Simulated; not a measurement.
# YBrCu2O6, r2SCAN: a self-consistent calculation at fixed positions

Program: an electronic-structure code (development build), plane waves with its own PAW datasets. The cell is a crystal's, with a point defect. It was generated, and needn't be a real material.

## Input

Lengths are in Å, energies in eV and positions fractional. Keys for the starting density, mixing and convergence are left out.

```yaml
crystal:
  lattice:
    - [1.751444, 3.139115, -0.024407]
    - [-3.621451, 0.068447, -0.013081]
    - [0.040913, -0.111764, 11.8688]
  atoms:
    - { symbol: "Y", position: [0.98953, 0.961935, 0.007002] }
    - { symbol: Br, position: [0.959694, 0.99254, 0.481822] }
    - { symbol: Cu, position: [0.654016, 0.260349, 0.240885] }
    - { symbol: Cu, position: [0.351265, 0.623699, 0.756269] }
    - { symbol: O, position: [0.94993, 0.946857, 0.251666] }
    - { symbol: O, position: [0.091839, 0.045494, 0.743418] }
    - { symbol: O, position: [0.592478, 0.283811, 0.07911] }
    - { symbol: O, position: [0.343255, 0.693521, 0.574753] }
    - { symbol: O, position: [0.656859, 0.303442, 0.412425] }
    - { symbol: O, position: [0.317058, 0.692929, 0.896435] }
  symmetry: { detect: false, time_reversal: true }
kpoints:
  mp_grid: { grid: [6, 6, 2], shift: [0.0, 0.5, 0.5] }
magnetization:
  spin_polarized: true
scf:
  occupations: { method: fermi_dirac }
  lower_state_search: "off"
hamiltonian:
  pseudopotentials: { kind: paw }
  xc: r2scan
total_charge: 1
basis:
  ecutwfc: 500
```

## Result

- Free energy: -23324.9301 eV per cell, -2332.4930 eV per atom (its zero depends on the PAW datasets)
- Energy extrapolated to zero smearing: -23324.8557 eV per cell
- Valence electrons: 91
- k-points at the start of the run: 36
- Spin: collinear
- Total spin moment of the cell: about -2.4 μB

Electrons near each atom are the smooth valence density's integral over a sphere (radii in Å: Y 1.40, Br 1.40, Cu 1.40, O 0.95). The spheres may overlap, only waves up to 11 Å⁻¹ are summed, and the values aren't ionic charges. The spin moments are the program's own, from other spheres that don't overlap.

| Atom | Electrons | Spin moment, μB |
|---|---|---|
| Y 1 | 8.84 | 0.00 |
| Br 2 | 5.65 | -0.05 |
| Cu 3 | 18.68 | -0.73 |
| Cu 4 | 19.17 | 0.00 |
| O 5 | 5.46 | -0.62 |
| O 6 | 5.41 | -0.45 |
| O 7 | 5.74 | -0.12 |
| O 8 | 5.33 | -0.33 |
| O 9 | 5.43 | 0.09 |
| O 10 | 5.71 | -0.05 |

Long-wave Fourier components of the smooth valence density, as its integral over the cell times exp(-iG·r), in electrons:

| h k l | d, Å | Re | Im |
|---|---|---|---|
| 0 0 1 | 11.867 | 4.92 | -0.83 |
| 0 0 2 | 5.934 | -21.7 | 0.63 |
| 0 0 3 | 3.956 | -2.58 | -2.57 |
| 0 1 0 | 3.196 | -0.07 | -3.03 |
| 1 0 0 | 3.171 | -11.4 | -1.33 |
| 0 1 -1 | 3.098 | 33.0 | 10.5 |
| 1 -1 0 | 3.094 | -6.86 | 2.49 |
| 1 0 -1 | 3.078 | -33.8 | -0.32 |
| 0 1 1 | 3.074 | -28.3 | -10.3 |
| 1 0 1 | 3.049 | 35.8 | -1.48 |
| 1 -1 -1 | 2.997 | 31.4 | -10.3 |
| 1 -1 1 | 2.991 | -27.0 | 4.90 |
| 0 0 4 | 2.967 | 34.5 | -0.77 |
| 0 1 -2 | 2.832 | 10.7 | 6.03 |

This state isn't known to be the ground state.
